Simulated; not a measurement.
# HCl, r2SCAN: a self-consistent calculation at fixed positions

Program: an electronic-structure code (development build), plane waves with its own PAW datasets. The cell matches entry 1010387 of the Crystallography Open Database, at 0.987 times its volume per atom.

## Input

Lengths are in Å, energies in eV and positions fractional. Keys for the starting density, mixing and convergence are left out.

```yaml
crystal:
  lattice:
    - [0.0, 2.71800122, 2.71800122]
    - [2.71800122, 0.0, 2.71800122]
    - [2.71800122, 2.71800122, 0.0]
  atoms:
    - { symbol: H, position: [0.0, 0.0, 0.0] }
    - { symbol: Cl, position: [0.5, 0.5, 0.5] }
kpoints:
  mp_grid: { grid: [6, 6, 6], shift: [0.0, 0.0, 0.0] }
magnetization:
  spin_polarized: false
scf:
  occupations: { method: tetrahedron }
  lower_state_search: "off"
hamiltonian:
  pseudopotentials: { kind: paw }
  xc: r2scan
basis:
  ecutwfc: 500
```

## Result

- Free energy: -1097.1003 eV per cell, -548.5502 eV per atom (its zero depends on the PAW datasets)
- Valence electrons: 8
- k-points at the start of the run: 16
- Spin: not polarised

Electrons near each atom are the smooth valence density's integral over a sphere (radii in Å: H 0.66, Cl 1.28). The spheres may overlap, only waves up to 11 Å⁻¹ are summed, and the values aren't ionic charges.

| Atom | Electrons |
|---|---|
| H 1 | 0.28 |
| Cl 2 | 5.95 |

Long-wave Fourier components of the smooth valence density, as its integral over the cell times exp(-iG·r), in electrons:

| h k l | d, Å | Re | Im |
|---|---|---|---|
| 0 0 1 | 3.139 | -3.25 | 0.00 |
| 0 1 0 | 3.139 | -3.25 | 0.00 |
| 1 0 0 | 3.139 | -3.25 | 0.00 |
| 1 1 1 | 3.139 | -3.25 | 0.00 |
| 0 1 1 | 2.718 | 3.24 | 0.00 |
| 1 0 1 | 2.718 | 3.24 | 0.00 |
| 1 1 0 | 2.718 | 3.24 | 0.00 |
| 1 2 1 | 1.922 | 1.33 | 0.00 |
| 2 1 1 | 1.922 | 1.33 | 0.00 |
| 0 1 -1 | 1.922 | 1.33 | 0.00 |
| 1 0 -1 | 1.922 | 1.33 | 0.00 |
| 1 1 2 | 1.922 | 1.33 | 0.00 |
| 1 -1 0 | 1.922 | 1.33 | 0.00 |
| 1 1 -1 | 1.639 | -0.39 | 0.00 |

This state isn't known to be the ground state.
